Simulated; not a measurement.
# Ag8Sb4, PBE: a self-consistent calculation at fixed positions

Program: an electronic-structure code (development build), plane waves with its own PAW datasets. The cell is a known structure type with other elements put in, then strained and with its atoms displaced. It was generated, and needn't be a real material.

## Input

Lengths are in Å, energies in eV and positions fractional. Keys for the starting density, mixing and convergence are left out.

```yaml
crystal:
  lattice:
    - [3.71069, 0.128373, 0.102436]
    - [1.522168, -9.308345, -0.160794]
    - [-0.207586, -0.165541, -7.137215]
  atoms:
    - { symbol: Ag, position: [0.035098, 0.059818, 0.017615] }
    - { symbol: Ag, position: [0.990162, 0.924318, 0.47681] }
    - { symbol: Ag, position: [0.245714, 0.631633, 0.872268] }
    - { symbol: Ag, position: [0.82775, 0.334758, 0.421341] }
    - { symbol: Ag, position: [0.35982, 0.365459, 0.085807] }
    - { symbol: Ag, position: [0.667495, 0.677383, 0.535761] }
    - { symbol: Ag, position: [0.607172, 0.829084, 0.152827] }
    - { symbol: Ag, position: [0.447885, 0.172713, 0.67391] }
    - { symbol: Sb, position: [0.541303, 0.878432, 0.80277] }
    - { symbol: Sb, position: [0.376087, 0.117881, 0.273902] }
    - { symbol: Sb, position: [0.213817, 0.569176, 0.262] }
    - { symbol: Sb, position: [0.784442, 0.420347, 0.787108] }
kpoints:
  mp_grid: { grid: [5, 2, 3], shift: [0.5, 0.5, 0.0] }
magnetization:
  spin_polarized: false
scf:
  occupations: { method: fermi_dirac }
  lower_state_search: "off"
hamiltonian:
  pseudopotentials: { kind: paw }
  xc: pbe
basis:
  ecutwfc: 420
```

## Result

- Free energy: -86658.4069 eV per cell, -7221.5339 eV per atom (its zero depends on the PAW datasets)
- Energy extrapolated to zero smearing: -86658.3300 eV per cell
- Valence electrons: 212
- k-points at the start of the run: 15
- Spin: not polarised

Electrons near each atom are the smooth valence density's integral over a sphere (radii in Å: Ag 1.40, Sb 1.40). The spheres may overlap, only waves up to 11 Å⁻¹ are summed, and the values aren't ionic charges.

| Atom | Electrons |
|---|---|
| Ag 1 | 18.26 |
| Ag 2 | 18.02 |
| Ag 3 | 18.14 |
| Ag 4 | 18.07 |
| Ag 5 | 18.35 |
| Ag 6 | 18.09 |
| Ag 7 | 18.13 |
| Ag 8 | 17.99 |
| Sb 9 | 13.22 |
| Sb 10 | 13.37 |
| Sb 11 | 13.22 |
| Sb 12 | 13.14 |

Long-wave Fourier components of the smooth valence density, as its integral over the cell times exp(-iG·r), in electrons:

| h k l | d, Å | Re | Im |
|---|---|---|---|
| 0 1 0 | 9.349 | 4.03 | 1.40 |
| 0 0 1 | 7.124 | 1.17 | -4.97 |
| 0 1 1 | 5.787 | -6.46 | -3.77 |
| 0 1 -1 | 5.553 | 4.13 | 3.22 |
| 0 2 0 | 4.674 | -1.98 | 4.49 |
| 0 2 1 | 3.987 | 26.0 | -2.70 |
| 0 2 -1 | 3.833 | 3.95 | 4.48 |
| 1 0 0 | 3.677 | -18.3 | -2.76 |
| 1 1 0 | 3.583 | -6.11 | -1.55 |
| 0 0 2 | 3.562 | 4.40 | -1.32 |
| 0 1 2 | 3.377 | 2.71 | -9.31 |
| 1 0 -1 | 3.354 | 1.24 | -24.5 |
| 0 1 -2 | 3.282 | 14.7 | 18.0 |
| 1 -1 0 | 3.281 | 11.5 | 5.11 |

This state isn't known to be the ground state.
